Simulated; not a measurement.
# LiZnP, r2SCAN: a self-consistent calculation at fixed positions

Program: an electronic-structure code (development build), plane waves with its own PAW datasets. The cell is strained, with displaced atoms. It was generated, and needn't be a real material.

## Input

Lengths are in Å, energies in eV and positions fractional. Keys for the starting density, mixing and convergence are left out.

```yaml
crystal:
  lattice:
    - [-0.036749, 3.024351, 2.913016]
    - [2.963153, 0.017856, 2.858412]
    - [3.013726, 3.02032, -0.032718]
  atoms:
    - { symbol: Li, position: [0.672691, 0.805731, 0.78549] }
    - { symbol: Zn, position: [0.183778, 0.298756, 0.337693] }
    - { symbol: P, position: [0.007209, 0.016046, 0.016356] }
kpoints:
  mp_grid: { grid: [5, 5, 5], shift: [0.5, 0.5, 0.5] }
magnetization:
  spin_polarized: false
scf:
  occupations: { method: gaussian, width: 0.0549 }
  lower_state_search: "off"
hamiltonian:
  pseudopotentials: { kind: paw }
  xc: r2scan
basis:
  ecutwfc: 500
```

## Result

- Free energy: -4291.5689 eV per cell, -1430.5230 eV per atom (its zero depends on the PAW datasets)
- Energy extrapolated to zero smearing: -4291.5689 eV per cell
- Valence electrons: 20
- k-points at the start of the run: 63
- Spin: not polarised

Electrons near each atom are the smooth valence density's integral over a sphere (radii in Å: Li 1.40, Zn 1.40, P 1.39). The spheres may overlap, only waves up to 11 Å⁻¹ are summed, and the values aren't ionic charges.

| Atom | Electrons |
|---|---|
| Li 1 | 2.84 |
| Zn 2 | 11.23 |
| P 3 | 4.56 |

Long-wave Fourier components of the smooth valence density, as the integral over the cell of the density times exp(-iG·r), in electrons:

| h k l | d, Å | Re | Im |
|---|---|---|---|
| 1 0 0 | 3.470 | 5.11 | -6.66 |
| 0 0 1 | 3.463 | -1.86 | -6.01 |
| 1 1 1 | 3.412 | 5.93 | 5.57 |
| 0 1 0 | 3.385 | 0.29 | -6.91 |
| 1 0 1 | 3.013 | -8.31 | 0.36 |
| 0 1 1 | 3.006 | -5.25 | 7.04 |
| 1 1 0 | 2.901 | -8.35 | -1.42 |
| 1 1 2 | 2.133 | 5.56 | -6.29 |
| 1 -1 0 | 2.123 | 6.47 | 5.62 |
| 1 0 -1 | 2.119 | 5.34 | 6.56 |
| 2 1 1 | 2.098 | 8.43 | 0.32 |
| 0 1 -1 | 2.082 | 8.27 | 1.41 |
| 1 2 1 | 2.057 | 6.50 | -5.24 |
| 0 1 2 | 1.823 | 4.87 | -0.04 |

This state isn't known to be the ground state.
